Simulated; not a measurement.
# Eu4Si2S8, r2SCAN: a self-consistent calculation at fixed positions

Program: an electronic-structure code (development build), plane waves with its own PAW datasets. The cell is disordered. It was generated, and needn't be a real material.

## Input

Lengths are in Å, energies in eV and positions fractional. Keys for the starting density, mixing and convergence are left out.

```yaml
crystal:
  lattice:
    - [6.406707, -1.295806, 0.509637]
    - [-0.315255, 7.92211, -0.361625]
    - [0.533154, 1.08138, 7.147825]
  atoms:
    - { symbol: Eu, position: [0.86226, 0.337284, 0.930944] }
    - { symbol: Eu, position: [0.144676, 0.701389, 0.391444] }
    - { symbol: Eu, position: [0.455078, 0.497749, 0.700612] }
    - { symbol: Eu, position: [0.880277, 0.877153, 0.786985] }
    - { symbol: Si, position: [0.571767, 0.609644, 0.228574] }
    - { symbol: Si, position: [0.729739, 0.967305, 0.186965] }
    - { symbol: S, position: [0.04083, 0.302897, 0.531714] }
    - { symbol: S, position: [0.765301, 0.385944, 0.351114] }
    - { symbol: S, position: [0.505629, 0.0122, 0.482993] }
    - { symbol: S, position: [0.054867, 0.063455, 0.346702] }
    - { symbol: S, position: [0.433235, 0.171483, 0.189308] }
    - { symbol: S, position: [0.204465, 0.381695, 0.193891] }
    - { symbol: S, position: [0.195126, 0.687069, 0.961513] }
    - { symbol: S, position: [0.34207, 0.092081, 0.809649] }
kpoints:
  mp_grid: { grid: [3, 3, 3], shift: [0.5, 0.0, 0.0] }
magnetization:
  spin_polarized: false
scf:
  occupations: { method: gaussian, width: 0.0166 }
  lower_state_search: standard
hamiltonian:
  pseudopotentials: { kind: paw }
  xc: r2scan
basis:
  ecutwfc: 500
```

## Result

- Free energy: -43619.0661 eV per cell, -3115.6476 eV per atom (its zero depends on the PAW datasets)
- Energy extrapolated to zero smearing: -43619.0646 eV per cell
- Valence electrons: 124
- k-points at the start of the run: 14
- Spin: not polarised

Electrons near each atom are the smooth valence density's integral over a sphere (radii in Å: Eu 1.40, Si 1.40, S 1.32). The spheres may overlap, only waves up to 11 Å⁻¹ are summed, and the values aren't ionic charges.

| Atom | Electrons |
|---|---|
| Eu 1 | 14.61 |
| Eu 2 | 14.60 |
| Eu 3 | 14.60 |
| Eu 4 | 14.59 |
| Si 5 | 2.90 |
| Si 6 | 2.97 |
| S 7 | 5.27 |
| S 8 | 5.17 |
| S 9 | 5.11 |
| S 10 | 5.25 |
| S 11 | 5.10 |
| S 12 | 5.18 |
| S 13 | 5.17 |
| S 14 | 5.08 |

Long-wave Fourier components of the smooth valence density, as its integral over the cell times exp(-iG·r), in electrons:

| h k l | d, Å | Re | Im |
|---|---|---|---|
| 0 1 0 | 7.635 | -10.6 | -2.60 |
| 0 0 1 | 7.132 | -3.05 | 7.90 |
| 1 0 0 | 6.295 | 12.6 | -3.95 |
| 1 -1 0 | 5.609 | -3.56 | 0.55 |
| 0 1 1 | 5.601 | -2.47 | -11.0 |
| 1 0 1 | 5.111 | -6.89 | 9.65 |
| 0 1 -1 | 4.894 | 1.81 | -8.18 |
| 1 -1 1 | 4.482 | -5.63 | 21.7 |
| 1 0 -1 | 4.406 | 14.9 | 15.8 |
| 1 1 0 | 4.344 | 15.2 | 11.1 |
| 1 -1 -1 | 4.339 | 1.09 | -19.3 |
| 1 1 1 | 4.045 | -6.32 | 1.17 |
| 0 2 0 | 3.818 | 0.24 | 11.6 |
| 1 -2 0 | 3.710 | 3.37 | -12.8 |

This state isn't known to be the ground state.
